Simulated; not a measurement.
# CaSb6Au, HSE06: a self-consistent calculation at fixed positions

Program: an electronic-structure code (development build), plane waves with its own PAW datasets. The cell is a known structure type with other elements put in, then strained and with its atoms displaced. It was generated, and needn't be a real material.

## Input

Lengths are in Å, energies in eV and positions fractional. Keys for the starting density, mixing and convergence are left out.

```yaml
crystal:
  lattice:
    - [3.328449, 5.766174, 0.021358]
    - [-3.255103, 5.723828, -0.059842]
    - [-3.203463, 1.873003, 6.242677]
  atoms:
    - { symbol: Ca, position: [0.473093, 0.02084, 0.502185] }
    - { symbol: Sb, position: [0.236229, 0.860839, 0.771923] }
    - { symbol: Sb, position: [0.90511, 0.470718, 0.783032] }
    - { symbol: Sb, position: [0.630082, 0.134379, 0.778404] }
    - { symbol: Sb, position: [0.759823, 0.134425, 0.199395] }
    - { symbol: Sb, position: [0.123499, 0.521843, 0.211596] }
    - { symbol: Sb, position: [0.381313, 0.85728, 0.202213] }
    - { symbol: Au, position: [0.000801, 0.986723, 0.009671] }
kpoints:
  mp_grid: { grid: [2, 2, 2], shift: [0, 0, 0] }
magnetization:
  spin_polarized: false
scf:
  occupations: { method: fermi_dirac }
hamiltonian:
  pseudopotentials: { kind: paw }
  xc: hse06
basis:
  ecutwfc: 420
```

## Result

The hybrid ran on the mesh above. Its free energy and density were then corrected to a 3×4×3 mesh, by adding the change that a PBE run showed between the two meshes.

- Free energy: -53894.4596 eV per cell, -6736.8074 eV per atom (its zero depends on the PAW datasets)
- Valence electrons: 119
- k-points at the start of the run: 8
- Spin: not polarised

Electrons near each atom are the smooth valence density's integral over a sphere (radii in Å: Ca 1.40, Sb 1.40, Au 1.40). The spheres may overlap, only waves up to 11 Å⁻¹ are summed, and the values aren't ionic charges.

| Atom | Electrons |
|---|---|
| Ca 1 | 8.81 |
| Sb 2 | 13.15 |
| Sb 3 | 12.99 |
| Sb 4 | 13.11 |
| Sb 5 | 13.31 |
| Sb 6 | 13.19 |
| Sb 7 | 13.09 |
| Au 8 | 18.95 |

Long-wave Fourier components of the smooth valence density, as its integral over the cell times exp(-iG·r), in electrons:

| h k l | d, Å | Re | Im |
|---|---|---|---|
| 0 0 1 | 6.288 | 26.0 | 0.10 |
| 1 0 0 | 5.522 | 11.5 | -2.55 |
| 1 1 0 | 5.506 | 13.6 | 2.57 |
| 0 1 1 | 5.402 | 14.1 | 1.90 |
| 0 1 0 | 4.919 | 30.5 | 0.36 |
| 1 1 1 | 4.891 | 32.4 | 0.75 |
| 1 0 -1 | 4.867 | 31.2 | 0.85 |
| 1 0 1 | 3.677 | 13.5 | 2.40 |
| 1 1 -1 | 3.658 | 13.9 | 2.80 |
| 0 1 2 | 3.585 | 16.3 | -4.67 |
| 2 1 0 | 3.329 | -6.77 | 2.58 |
| 1 2 1 | 3.292 | -1.66 | 0.41 |
| 1 -1 -1 | 3.291 | -16.5 | 5.47 |
| 0 1 -1 | 3.179 | 4.84 | 1.55 |

This state isn't known to be the ground state.
